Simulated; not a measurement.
# PdRb2Cl6, r2SCAN: a self-consistent calculation at fixed positions

Program: an electronic-structure code (development build), plane waves with its own PAW datasets. The cell is a known structure type with other elements put in, at an estimated volume. It was generated, and needn't be a real material.

## Input

Lengths are in Å, energies in eV and positions fractional. Keys for the starting density, mixing and convergence are left out.

```yaml
crystal:
  lattice:
    - [0.0, 4.780521, 4.780521]
    - [4.780521, 0.0, 4.780521]
    - [4.780521, 4.780521, 0.0]
  atoms:
    - { symbol: Pd, position: [0.0, 0.0, 0.0] }
    - { symbol: Rb, position: [0.25, 0.25, 0.25] }
    - { symbol: Rb, position: [0.75, 0.75, 0.75] }
    - { symbol: Cl, position: [0.75, 0.25, 0.25] }
    - { symbol: Cl, position: [0.25, 0.75, 0.25] }
    - { symbol: Cl, position: [0.25, 0.75, 0.75] }
    - { symbol: Cl, position: [0.75, 0.25, 0.75] }
    - { symbol: Cl, position: [0.25, 0.25, 0.75] }
    - { symbol: Cl, position: [0.75, 0.75, 0.25] }
kpoints:
  mp_grid: { grid: [3, 3, 3], shift: [0.0, 0.0, 0.0] }
magnetization:
  spin_polarized: false
scf:
  occupations: { method: fermi_dirac, width: 0.0187 }
  lower_state_search: "off"
hamiltonian:
  pseudopotentials: { kind: paw }
  xc: r2scan
basis:
  ecutwfc: 500
```

## Result

- Free energy: -20055.2894 eV per cell, -2228.3655 eV per atom (its zero depends on the PAW datasets)
- Energy extrapolated to zero smearing: -20055.2894 eV per cell
- Valence electrons: 78
- k-points at the start of the run: 4
- Spin: not polarised

Electrons near each atom are the smooth valence density's integral over a sphere (radii in Å: Pd 1.40, Rb 1.40, Cl 1.28). The spheres may overlap, only waves up to 11 Å⁻¹ are summed, and the values aren't ionic charges.

| Atom | Electrons |
|---|---|
| Pd 1 | 17.26 |
| Rb 2 | 7.47 |
| Rb 3 | 7.47 |
| Cl 4 | 6.19 |
| Cl 5 | 6.19 |
| Cl 6 | 6.19 |
| Cl 7 | 6.19 |
| Cl 8 | 6.19 |
| Cl 9 | 6.19 |

Long-wave Fourier components of the smooth valence density, as its integral over the cell times exp(-iG·r), in electrons:

| h k l | d, Å | Re | Im |
|---|---|---|---|
| 0 0 1 | 5.520 | 15.5 | 0.00 |
| 0 1 0 | 5.520 | 15.5 | 0.00 |
| 1 0 0 | 5.520 | 15.5 | 0.00 |
| 1 1 1 | 5.520 | 15.5 | 0.00 |
| 0 1 1 | 4.780 | 12.6 | 0.00 |
| 1 0 1 | 4.780 | 12.6 | 0.00 |
| 1 1 0 | 4.780 | 12.6 | 0.00 |
| 0 1 -1 | 3.380 | 13.7 | 0.00 |
| 1 0 -1 | 3.380 | 13.7 | 0.00 |
| 1 1 2 | 3.380 | 13.7 | 0.00 |
| 1 2 1 | 3.380 | 13.7 | 0.00 |
| 1 -1 0 | 3.380 | 13.7 | 0.00 |
| 2 1 1 | 3.380 | 13.7 | 0.00 |
| 0 1 2 | 2.883 | 11.1 | 0.00 |

This state isn't known to be the ground state.
